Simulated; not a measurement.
# AgBi2F12, PBE: a self-consistent calculation at fixed positions

Program: an electronic-structure code (development build), plane waves with its own PAW datasets. The cell is a known structure type with other elements put in, at an estimated volume. It was generated, and needn't be a real material.

## Input

Lengths are in Å, energies in eV and positions fractional. Keys for the starting density, mixing and convergence are left out.

```yaml
crystal:
  lattice:
    - [5.371551, 0.0, 0.0]
    - [2.349899, 5.106696, 0.0]
    - [0.154391, 2.369899, 8.708946]
  atoms:
    - { symbol: Ag, position: [0.5, 0.5, 0.5] }
    - { symbol: Bi, position: [0.73221, 0.01298, 0.234] }
    - { symbol: Bi, position: [0.26779, 0.98702, 0.766] }
    - { symbol: F, position: [0.3479, 0.2279, 0.2258] }
    - { symbol: F, position: [0.6521, 0.7721, 0.7742] }
    - { symbol: F, position: [0.7739, 0.2253, 0.3719] }
    - { symbol: F, position: [0.2261, 0.7747, 0.6281] }
    - { symbol: F, position: [0.6906, 0.773, 0.1338] }
    - { symbol: F, position: [0.3094, 0.227, 0.8662] }
    - { symbol: F, position: [0.7935, 0.2401, 0.0606] }
    - { symbol: F, position: [0.2065, 0.7599, 0.9394] }
    - { symbol: F, position: [0.6922, 0.7728, 0.431] }
    - { symbol: F, position: [0.3078, 0.2272, 0.569] }
    - { symbol: F, position: [0.1209, 0.792, 0.2899] }
    - { symbol: F, position: [0.8791, 0.208, 0.7101] }
kpoints:
  mp_grid: { grid: [4, 4, 2], shift: [0.5, 0.5, 0.0] }
magnetization:
  spin_polarized: false
scf:
  occupations: { method: fermi_dirac }
  lower_state_search: "off"
hamiltonian:
  pseudopotentials: { kind: paw }
  xc: pbe
basis:
  ecutwfc: 420
```

## Result

- Free energy: -42074.1917 eV per cell, -2804.9461 eV per atom (its zero depends on the PAW datasets)
- Energy extrapolated to zero smearing: -42074.1220 eV per cell
- Valence electrons: 133
- k-points at the start of the run: 16
- Spin: not polarised

Electrons near each atom are the smooth valence density's integral over a sphere (radii in Å: Ag 1.40, Bi 1.40, F 0.96). The spheres may overlap, only waves up to 11 Å⁻¹ are summed, and the values aren't ionic charges.

| Atom | Electrons |
|---|---|
| Ag 1 | 17.75 |
| Bi 2 | 13.88 |
| Bi 3 | 13.88 |
| F 4 | 6.73 |
| F 5 | 6.73 |
| F 6 | 6.71 |
| F 7 | 6.71 |
| F 8 | 6.74 |
| F 9 | 6.74 |
| F 10 | 6.73 |
| F 11 | 6.73 |
| F 12 | 6.71 |
| F 13 | 6.71 |
| F 14 | 6.73 |
| F 15 | 6.73 |

Long-wave Fourier components of the smooth valence density, as the integral over the cell of the density times exp(-iG·r), in electrons:

| h k l | d, Å | Re | Im |
|---|---|---|---|
| 0 0 1 | 8.709 | -16.3 | 0.00 |
| 0 1 0 | 4.928 | 17.7 | 0.00 |
| 0 1 1 | 4.872 | 14.8 | 0.00 |
| 1 0 0 | 4.857 | -20.1 | 0.00 |
| 1 1 0 | 4.569 | 14.6 | 0.00 |
| 1 0 -1 | 4.429 | -14.6 | 0.00 |
| 0 0 2 | 4.354 | -12.7 | 0.00 |
| 1 1 1 | 4.326 | 14.3 | 0.00 |
| 1 0 1 | 4.077 | 41.8 | 0.00 |
| 0 1 -1 | 3.875 | 16.0 | 0.00 |
| 1 1 -1 | 3.814 | -39.4 | 0.00 |
| 0 1 2 | 3.795 | -38.7 | 0.00 |
| 1 1 2 | 3.423 | 16.6 | 0.00 |
| 1 0 -2 | 3.411 | -15.8 | 0.00 |

This state isn't known to be the ground state.
